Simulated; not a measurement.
# Ga8, r2SCAN: a self-consistent calculation at fixed positions

Program: an electronic-structure code (development build), plane waves with its own PAW datasets. The cell is strained, with displaced atoms. It was generated, and needn't be a real material.

## Input

Lengths are in Å, energies in eV and positions fractional. Keys for the starting density, mixing and convergence are left out.

```yaml
crystal:
  lattice:
    - [6.628907, 3.847445, -0.041191]
    - [2.13401, -3.713499, -0.087874]
    - [0.064547, -0.065675, -4.538432]
  atoms:
    - { symbol: Ga, position: [0.087744, 0.77304, 0.894082] }
    - { symbol: Ga, position: [0.583599, 0.279862, 0.932122] }
    - { symbol: Ga, position: [0.182378, 0.487977, 0.40762] }
    - { symbol: Ga, position: [0.682778, 0.011496, 0.394639] }
    - { symbol: Ga, position: [0.433666, 0.738143, 0.087631] }
    - { symbol: Ga, position: [0.917873, 0.227668, 0.071163] }
    - { symbol: Ga, position: [0.331052, 0.017692, 0.595289] }
    - { symbol: Ga, position: [0.820841, 0.529928, 0.570867] }
kpoints:
  mp_grid: { grid: [3, 4, 4], shift: [0.5, 0.0, 0.0] }
magnetization:
  spin_polarized: false
scf:
  occupations: { method: fermi_dirac, width: 0.0135 }
  lower_state_search: "off"
hamiltonian:
  pseudopotentials: { kind: paw }
  xc: r2scan
basis:
  ecutwfc: 500
```

## Result

- Free energy: -30321.8607 eV per cell, -3790.2326 eV per atom (its zero depends on the PAW datasets)
- Energy extrapolated to zero smearing: -30321.8599 eV per cell
- Valence electrons: 104
- k-points at the start of the run: 26
- Spin: not polarised

Electrons near each atom are the smooth valence density's integral over a sphere (radii in Å: Ga 1.40). The spheres may overlap, only waves up to 11 Å⁻¹ are summed, and the values aren't ionic charges.

| Atom | Electrons |
|---|---|
| Ga 1 | 12.10 |
| Ga 2 | 12.18 |
| Ga 3 | 12.08 |
| Ga 4 | 12.21 |
| Ga 5 | 12.15 |
| Ga 6 | 12.12 |
| Ga 7 | 12.13 |
| Ga 8 | 12.09 |

Long-wave Fourier components of the smooth valence density, as its integral over the cell times exp(-iG·r), in electrons:

| h k l | d, Å | Re | Im |
|---|---|---|---|
| 1 0 0 | 7.664 | -1.36 | 1.17 |
| 0 0 1 | 4.535 | 1.04 | -1.01 |
| 0 1 0 | 4.280 | 0.38 | -0.61 |
| 1 0 1 | 3.921 | 1.68 | 3.11 |
| 1 0 -1 | 3.885 | -4.13 | -1.17 |
| 2 0 0 | 3.832 | -3.53 | -0.33 |
| 1 -1 0 | 3.744 | -29.1 | -0.59 |
| 1 1 0 | 3.730 | 3.86 | 0.48 |
| 0 1 1 | 3.177 | -0.90 | -0.52 |
| 0 1 -1 | 3.052 | 3.06 | -1.62 |
| 2 0 1 | 2.942 | 35.2 | -1.43 |
| 1 1 1 | 2.939 | 36.2 | -1.81 |
| 1 -1 -1 | 2.931 | -34.6 | 0.97 |
| 2 0 -1 | 2.912 | 35.3 | -3.48 |

This state isn't known to be the ground state.
